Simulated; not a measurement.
# Rh3B2Pr, r2SCAN: a self-consistent calculation at fixed positions

Program: an electronic-structure code (development build), plane waves with its own PAW datasets. The cell is a known structure type with other elements put in, at an estimated volume. It was generated, and needn't be a real material.

## Input

Lengths are in Å, energies in eV and positions fractional. Keys for the starting density, mixing and convergence are left out.

```yaml
crystal:
  lattice:
    - [5.47877101, 0.0, 0.0]
    - [-2.73938601, 4.74475574, 0.0]
    - [0.0, 0.0, 3.08493895]
  atoms:
    - { symbol: Rh, position: [0.0, 0.5, 0.5] }
    - { symbol: Rh, position: [0.5, 0.0, 0.5] }
    - { symbol: Rh, position: [0.5, 0.5, 0.5] }
    - { symbol: B, position: [0.3333, 0.6667, 0.0] }
    - { symbol: B, position: [0.6666, 0.3333, 0.0] }
    - { symbol: Pr, position: [0.0, 0.0, 0.0] }
kpoints:
  mp_grid: { grid: [4, 4, 6], shift: [0.0, 0.0, 0.0] }
magnetization:
  spin_polarized: true
scf:
  occupations: { method: fermi_dirac }
hamiltonian:
  pseudopotentials: { kind: paw }
  xc: r2scan
basis:
  ecutwfc: 500
```

## Result

- Free energy: -26512.1557 eV per cell, -4418.6926 eV per atom (its zero depends on the PAW datasets)
- Energy extrapolated to zero smearing: -26512.1028 eV per cell
- Valence electrons: 70
- k-points at the start of the run: 28
- Spin: collinear
- Total spin moment of the cell: about 2.1 μB

Electrons near each atom are the smooth valence density's integral over a sphere (radii in Å: Rh 1.40, B 1.15, Pr 1.40). The spheres may overlap, only waves up to 11 Å⁻¹ are summed, and the values aren't ionic charges. The spin moments are the program's own, from other spheres that don't overlap.

| Atom | Electrons | Spin moment, μB |
|---|---|---|
| Rh 1 | 16.65 | -0.04 |
| Rh 2 | 16.65 | -0.04 |
| Rh 3 | 16.65 | -0.04 |
| B 4 | 2.99 | -0.01 |
| B 5 | 2.99 | -0.01 |
| Pr 6 | 10.56 | 2.13 |

Long-wave Fourier components of the smooth valence density, as the integral over the cell of the density times exp(-iG·r), in electrons:

| h k l | d, Å | Re | Im |
|---|---|---|---|
| 0 1 0 | 4.745 | -7.19 | 0.00 |
| 1 -1 0 | 4.745 | -7.19 | 0.00 |
| 1 0 0 | 4.745 | -7.19 | 0.00 |
| 0 0 1 | 3.085 | -24.2 | 0.00 |
| 1 1 0 | 2.739 | -2.88 | 0.00 |
| 1 -2 0 | 2.739 | -2.88 | 0.00 |
| 2 -1 0 | 2.739 | -2.88 | 0.00 |
| 0 1 1 | 2.586 | 12.7 | 0.00 |
| 0 1 -1 | 2.586 | 12.7 | 0.00 |
| 1 0 1 | 2.586 | 12.7 | 0.00 |
| 1 0 -1 | 2.586 | 12.7 | 0.00 |
| 1 -1 1 | 2.586 | 12.7 | 0.00 |
| 1 -1 -1 | 2.586 | 12.7 | 0.00 |
| 0 2 0 | 2.372 | 28.1 | 0.00 |

This state isn't known to be the ground state. An open f shell has many self-consistent states, and a run often ends in a higher one.
